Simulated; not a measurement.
# F12Sb2Ni, a composed functional: a self-consistent calculation at fixed positions

Program: an electronic-structure code (development build), plane waves with its own PAW datasets. The cell is a known structure type with other elements put in, at an estimated volume. It was generated, and needn't be a real material.

## Input

Lengths are in Å, energies in eV and positions fractional. Keys for the starting density, mixing and convergence are left out.

```yaml
crystal:
  lattice:
    - [5.12976034, 0.0, 0.0]
    - [2.53742173, 4.88265281, 0.0]
    - [0.12758425, 2.67302812, 8.39137766]
  atoms:
    - { symbol: F, position: [0.958, 0.2364, 0.5706] }
    - { symbol: F, position: [0.042, 0.7636, 0.4294] }
    - { symbol: F, position: [0.975, 0.2397, 0.8626] }
    - { symbol: F, position: [0.025, 0.7603, 0.1374] }
    - { symbol: Sb, position: [0.23136, 0.99248, 0.76257] }
    - { symbol: Sb, position: [0.76864, 0.00752, 0.23743] }
    - { symbol: F, position: [0.519, 0.7717, 0.9325] }
    - { symbol: F, position: [0.481, 0.2283, 0.0675] }
    - { symbol: Ni, position: [0.5, 0.5, 0.5] }
    - { symbol: F, position: [0.4715, 0.7789, 0.631] }
    - { symbol: F, position: [0.5285, 0.2211, 0.369] }
    - { symbol: F, position: [0.05, 0.7649, 0.7903] }
    - { symbol: F, position: [0.95, 0.2351, 0.2097] }
    - { symbol: F, position: [0.4104, 0.232, 0.6904] }
    - { symbol: F, position: [0.5896, 0.768, 0.3096] }
kpoints:
  mp_grid: { grid: [4, 4, 2], shift: [0.0, 0.5, 0.5] }
magnetization:
  spin_polarized: false
scf:
  occupations: { method: fermi_dirac }
  lower_state_search: "off"
hamiltonian:
  pseudopotentials: { kind: paw }
  xc: { exchange: r2scan, correlation: pbe }
basis:
  ecutwfc: 500
```

## Result

- Free energy: -28559.1961 eV per cell, -1903.9464 eV per atom (its zero depends on the PAW datasets)
- Energy extrapolated to zero smearing: -28559.0678 eV per cell
- Valence electrons: 132
- k-points at the start of the run: 16
- Spin: not polarised

Electrons near each atom are the smooth valence density's integral over a sphere (radii in Å: F 0.96, Sb 1.40, Ni 1.38). The spheres may overlap, only waves up to 11 Å⁻¹ are summed, and the values aren't ionic charges.

| Atom | Electrons |
|---|---|
| F 1 | 6.80 |
| F 2 | 6.80 |
| F 3 | 6.81 |
| F 4 | 6.81 |
| Sb 5 | 14.61 |
| Sb 6 | 14.61 |
| F 7 | 6.80 |
| F 8 | 6.80 |
| Ni 9 | 16.98 |
| F 10 | 6.81 |
| F 11 | 6.81 |
| F 12 | 6.80 |
| F 13 | 6.80 |
| F 14 | 6.81 |
| F 15 | 6.81 |

Long-wave Fourier components of the smooth valence density, as its integral over the cell times exp(-iG·r), in electrons:

| h k l | d, Å | Re | Im |
|---|---|---|---|
| 0 0 1 | 8.391 | -16.6 | 0.00 |
| 0 1 1 | 4.722 | 15.7 | 0.00 |
| 0 1 0 | 4.652 | 15.4 | 0.00 |
| 1 0 0 | 4.512 | -11.5 | 0.00 |
| 1 1 0 | 4.472 | 19.8 | 0.00 |
| 1 1 1 | 4.239 | 13.5 | 0.00 |
| 1 0 -1 | 4.213 | -12.8 | 0.00 |
| 0 0 2 | 4.196 | -12.7 | 0.00 |
| 1 0 1 | 3.771 | 43.3 | 0.00 |
| 0 1 2 | 3.729 | -43.3 | 0.00 |
| 1 1 -1 | 3.707 | -42.4 | 0.00 |
| 0 1 -1 | 3.628 | 16.0 | 0.00 |
| 1 1 2 | 3.339 | 15.8 | 0.00 |
| 1 0 -2 | 3.298 | -17.9 | 0.00 |

This state isn't known to be the ground state.
